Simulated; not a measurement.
# BeNi, r2SCAN: a self-consistent calculation at fixed positions

Program: an electronic-structure code (development build), plane waves with its own PAW datasets. The cell is a known structure type with other elements put in, at an estimated volume. It was generated, and needn't be a real material.

## Input

Lengths are in Å, energies in eV and positions fractional. Keys for the starting density, mixing and convergence are left out.

```yaml
crystal:
  lattice:
    - [0.0, 2.105892, 2.105892]
    - [2.105892, 0.0, 2.105892]
    - [2.105892, 2.105892, 0.0]
  atoms:
    - { symbol: Be, position: [0.0, 0.0, 0.0] }
    - { symbol: Ni, position: [0.25, 0.25, 0.25] }
kpoints:
  mp_grid: { grid: [7, 7, 7], shift: [0.0, 0.0, 0.0] }
magnetization:
  spin_polarized: false
scf:
  occupations: { method: fermi_dirac }
  lower_state_search: "off"
hamiltonian:
  pseudopotentials: { kind: paw }
  xc: r2scan
basis:
  ecutwfc: 500
```

## Result

- Free energy: -5935.9010 eV per cell, -2967.9505 eV per atom (its zero depends on the PAW datasets)
- Energy extrapolated to zero smearing: -5935.8978 eV per cell
- Valence electrons: 20
- k-points at the start of the run: 20
- Spin: not polarised

Electrons near each atom are the smooth valence density's integral over a sphere (radii in Å: Be 1.31, Ni 1.38). The spheres may overlap, only waves up to 11 Å⁻¹ are summed, and the values aren't ionic charges.

| Atom | Electrons |
|---|---|
| Be 1 | 4.17 |
| Ni 2 | 18.24 |

Long-wave Fourier components of the smooth valence density, as its integral over the cell times exp(-iG·r), in electrons:

| h k l | d, Å | Re | Im |
|---|---|---|---|
| 0 0 1 | 2.432 | 0.33 | -12.1 |
| 0 1 0 | 2.432 | 0.33 | -12.1 |
| 1 0 0 | 2.432 | 0.33 | -12.1 |
| 1 1 1 | 2.432 | 0.33 | 12.1 |
| 0 1 1 | 2.106 | -10.8 | 0.00 |
| 1 0 1 | 2.106 | -10.8 | 0.00 |
| 1 1 0 | 2.106 | -10.8 | 0.00 |
| 0 1 -1 | 1.489 | 7.73 | 0.00 |
| 1 0 -1 | 1.489 | 7.73 | 0.00 |
| 1 1 2 | 1.489 | 7.73 | 0.00 |
| 1 -1 0 | 1.489 | 7.73 | 0.00 |
| 1 2 1 | 1.489 | 7.73 | 0.00 |
| 2 1 1 | 1.489 | 7.73 | 0.00 |
| 0 1 2 | 1.270 | -0.11 | 6.19 |

This state isn't known to be the ground state.
